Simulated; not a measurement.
# F6FeNb, PBE +U: a self-consistent calculation at fixed positions

Program: an electronic-structure code (development build), plane waves with its own PAW datasets. The cell is strained, with displaced atoms. It was generated, and needn't be a real material.

## Input

Lengths are in Å, energies in eV and positions fractional. Keys for the starting density, mixing and convergence are left out.

```yaml
crystal:
  lattice:
    - [5.583304, 0.073969, 0.008223]
    - [-2.727593, 4.730054, 0.071261]
    - [-2.763183, 1.627348, 4.762718]
  atoms:
    - { symbol: F, position: [0.344856, 0.255229, 0.243615] }
    - { symbol: F, position: [0.756193, 0.845694, 0.269146] }
    - { symbol: F, position: [0.164316, 0.666532, 0.242341] }
    - { symbol: F, position: [0.672208, 0.729585, 0.743625] }
    - { symbol: F, position: [0.266059, 0.173493, 0.755676] }
    - { symbol: F, position: [0.839539, 0.343194, 0.725449] }
    - { symbol: Fe, position: [0.017424, 0.990458, 0.009345], spin: 4.0 }
    - { symbol: Nb, position: [0.510658, 0.505419, 0.487218], spin: 1.0 }
kpoints:
  mp_grid: { grid: [4, 4, 4], shift: [0.5, 0.0, 0.5] }
magnetization:
  spin_polarized: true
scf:
  occupations: { method: methfessel_paxton, width: 0.1545 }
hamiltonian:
  pseudopotentials: { kind: paw }
  xc: pbe
  hubbard:
    projectors: atomic
    sites:
      - { species: Fe, l: d, u: 2.41, j: 0.84 }
      - { species: Nb, l: d, u: 1.38, j: 0.6 }
basis:
  ecutwfc: 420
```

## Result

- Free energy: -13885.5929 eV per cell, -1735.6991 eV per atom (its zero depends on the PAW datasets)
- Energy extrapolated to zero smearing: -13885.5945 eV per cell
- Valence electrons: 71
- k-points at the start of the run: 32
- Spin: collinear
- Total spin moment of the cell: about 3.0 μB

Electrons near each atom are the smooth valence density's integral over a sphere (radii in Å: F 0.96, Fe 1.40, Nb 1.40). The spheres may overlap, only waves up to 11 Å⁻¹ are summed, and the values aren't ionic charges. The spin moments are the program's own, from other spheres that don't overlap.

| Atom | Electrons | Spin moment, μB |
|---|---|---|
| F 1 | 6.72 | 0.02 |
| F 2 | 6.74 | 0.00 |
| F 3 | 6.75 | 0.05 |
| F 4 | 6.72 | 0.01 |
| F 5 | 6.72 | 0.03 |
| F 6 | 6.72 | 0.01 |
| Fe 7 | 15.35 | 3.27 |
| Nb 8 | 11.59 | -0.43 |

Long-wave Fourier components of the smooth valence density, as its integral over the cell times exp(-iG·r), in electrons:

| h k l | d, Å | Re | Im |
|---|---|---|---|
| 0 0 1 | 4.740 | 2.89 | -1.51 |
| 1 0 0 | 4.636 | 3.80 | -0.56 |
| 1 -1 -1 | 4.534 | 3.04 | -1.83 |
| 0 1 0 | 4.475 | 3.04 | 0.83 |
| 0 1 1 | 4.017 | 29.8 | -1.34 |
| 1 0 -1 | 3.986 | 29.2 | -4.11 |
| 1 -1 0 | 3.931 | 29.7 | -3.88 |
| 1 0 1 | 2.897 | 9.32 | -4.10 |
| 1 -1 -2 | 2.868 | 9.94 | -3.26 |
| 0 1 -1 | 2.807 | 9.60 | 1.65 |
| 1 1 0 | 2.793 | 3.89 | -0.11 |
| 2 -1 -1 | 2.791 | 5.11 | -3.75 |
| 1 -2 -1 | 2.729 | 2.14 | 0.52 |
| 0 1 2 | 2.477 | 4.06 | 0.77 |

This state isn't known to be the ground state.
